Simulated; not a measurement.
# BePd, a composed functional: a self-consistent calculation at fixed positions

Program: an electronic-structure code (development build), plane waves with its own PAW datasets. The cell matches entry 9008808 of the Crystallography Open Database, at 1.016 times its volume per atom.

## Input

Lengths are in Å, energies in eV and positions fractional. Keys for the starting density, mixing and convergence are left out.

```yaml
crystal:
  lattice:
    - [2.8284, 0.0, 0.0]
    - [0.0, 2.8284, 0.0]
    - [0.0, 0.0, 2.8284]
  atoms:
    - { symbol: Be, position: [0.0, 0.0, 0.0] }
    - { symbol: Pd, position: [0.5, 0.5, 0.5] }
kpoints:
  mp_grid: { grid: [4, 4, 4], shift: [0, 0, 0] }
magnetization:
  spin_polarized: false
scf:
  occupations: { method: methfessel_paxton, width: 0.0145 }
hamiltonian:
  pseudopotentials: { kind: paw }
  xc:
    exchange: hjs_pbesol
    correlation: pbesol
    exx: { coeff: 0.315, omega: 0.156 }
basis:
  ecutwfc: 420
```

## Result

The hybrid ran on the mesh above. Its free energy and density were then corrected to a 6×6×6 mesh, by adding the change that a PBEsol run showed between the two meshes.

- Free energy: -7025.3017 eV per cell, -3512.6509 eV per atom (its zero depends on the PAW datasets)
- Valence electrons: 20
- k-points at the start of the run: 10
- Spin: not polarised

Electrons near each atom are the smooth valence density's integral over a sphere (radii in Å: Be 1.31, Pd 1.40). The spheres may overlap, only waves up to 11 Å⁻¹ are summed, and the values aren't ionic charges.

| Atom | Electrons |
|---|---|
| Be 1 | 2.09 |
| Pd 2 | 17.61 |

Long-wave Fourier components of the smooth valence density, as its integral over the cell times exp(-iG·r), in electrons:

| h k l | d, Å | Re | Im |
|---|---|---|---|
| 0 0 1 | 2.828 | -10.6 | 0.00 |
| 0 1 0 | 2.828 | -10.6 | 0.00 |
| 1 0 0 | 2.828 | -10.6 | 0.00 |
| 0 1 1 | 2.000 | 7.37 | 0.00 |
| 0 1 -1 | 2.000 | 7.37 | 0.00 |
| 1 0 1 | 2.000 | 7.37 | 0.00 |
| 1 0 -1 | 2.000 | 7.37 | 0.00 |
| 1 1 0 | 2.000 | 7.37 | 0.00 |
| 1 -1 0 | 2.000 | 7.37 | 0.00 |
| 1 1 1 | 1.633 | -5.19 | 0.00 |
| 1 1 -1 | 1.633 | -5.19 | 0.00 |
| 1 -1 1 | 1.633 | -5.19 | 0.00 |
| 1 -1 -1 | 1.633 | -5.19 | 0.00 |
| 0 0 2 | 1.414 | 3.53 | 0.00 |

This state isn't known to be the ground state.
